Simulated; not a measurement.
# Na4Cd2Ga2, PBE: a self-consistent calculation at fixed positions

Program: an electronic-structure code (development build), plane waves with its own PAW datasets. The cell is a known structure type with other elements put in, then strained and with its atoms displaced. It was generated, and needn't be a real material.

## Input

Lengths are in Å, energies in eV and positions fractional. Keys for the starting density, mixing and convergence are left out.

```yaml
crystal:
  lattice:
    - [4.747189, -0.00129, -0.120736]
    - [-2.374712, 4.254026, 0.068747]
    - [-0.244641, 0.019604, 9.735594]
  atoms:
    - { symbol: Na, position: [0.332638, 0.662683, 0.406939] }
    - { symbol: Na, position: [0.680581, 0.352775, 0.932561] }
    - { symbol: Na, position: [0.323445, 0.681241, 0.089567] }
    - { symbol: Na, position: [0.654486, 0.342622, 0.576198] }
    - { symbol: Cd, position: [0.013108, 0.008375, 0.242648] }
    - { symbol: Cd, position: [0.997149, 0.001381, 0.741961] }
    - { symbol: Ga, position: [0.351474, 0.690191, 0.757564] }
    - { symbol: Ga, position: [0.668665, 0.325255, 0.24426] }
kpoints:
  mp_grid: { grid: [4, 4, 2], shift: [0.0, 0.5, 0.0] }
magnetization:
  spin_polarized: false
scf:
  occupations: { method: fermi_dirac }
  lower_state_search: "off"
hamiltonian:
  pseudopotentials: { kind: paw }
  xc: pbe
basis:
  ecutwfc: 420
```

## Result

- Free energy: -30021.2027 eV per cell, -3752.6503 eV per atom (its zero depends on the PAW datasets)
- Energy extrapolated to zero smearing: -30021.1367 eV per cell
- Valence electrons: 102
- k-points at the start of the run: 16
- Spin: not polarised

Electrons near each atom are the smooth valence density's integral over a sphere (radii in Å: Na 1.40, Cd 1.40, Ga 1.40). The spheres may overlap, only waves up to 11 Å⁻¹ are summed, and the values aren't ionic charges.

| Atom | Electrons |
|---|---|
| Na 1 | 8.30 |
| Na 2 | 8.29 |
| Na 3 | 8.33 |
| Na 4 | 8.29 |
| Cd 5 | 18.77 |
| Cd 6 | 18.75 |
| Ga 7 | 11.88 |
| Ga 8 | 11.92 |

Long-wave Fourier components of the smooth valence density, as its integral over the cell times exp(-iG·r), in electrons:

| h k l | d, Å | Re | Im |
|---|---|---|---|
| 0 0 1 | 9.726 | 1.27 | -1.86 |
| 0 0 2 | 4.863 | -40.0 | -3.41 |
| 0 1 0 | 4.253 | 7.90 | 0.37 |
| 1 -1 0 | 4.143 | 6.02 | -1.04 |
| 1 0 0 | 4.142 | 6.17 | -0.52 |
| 0 1 1 | 3.903 | -7.52 | 1.61 |
| 0 1 -1 | 3.891 | 6.95 | -0.40 |
| 1 -1 -1 | 3.877 | 3.74 | -2.29 |
| 1 0 -1 | 3.870 | -2.66 | 0.77 |
| 1 0 1 | 3.754 | 3.68 | -0.18 |
| 1 -1 1 | 3.750 | -7.83 | 1.61 |
| 0 0 3 | 3.242 | -0.63 | -0.13 |
| 1 -1 -2 | 3.228 | -21.9 | -0.81 |
| 1 0 -2 | 3.221 | -25.7 | 4.93 |

This state isn't known to be the ground state.
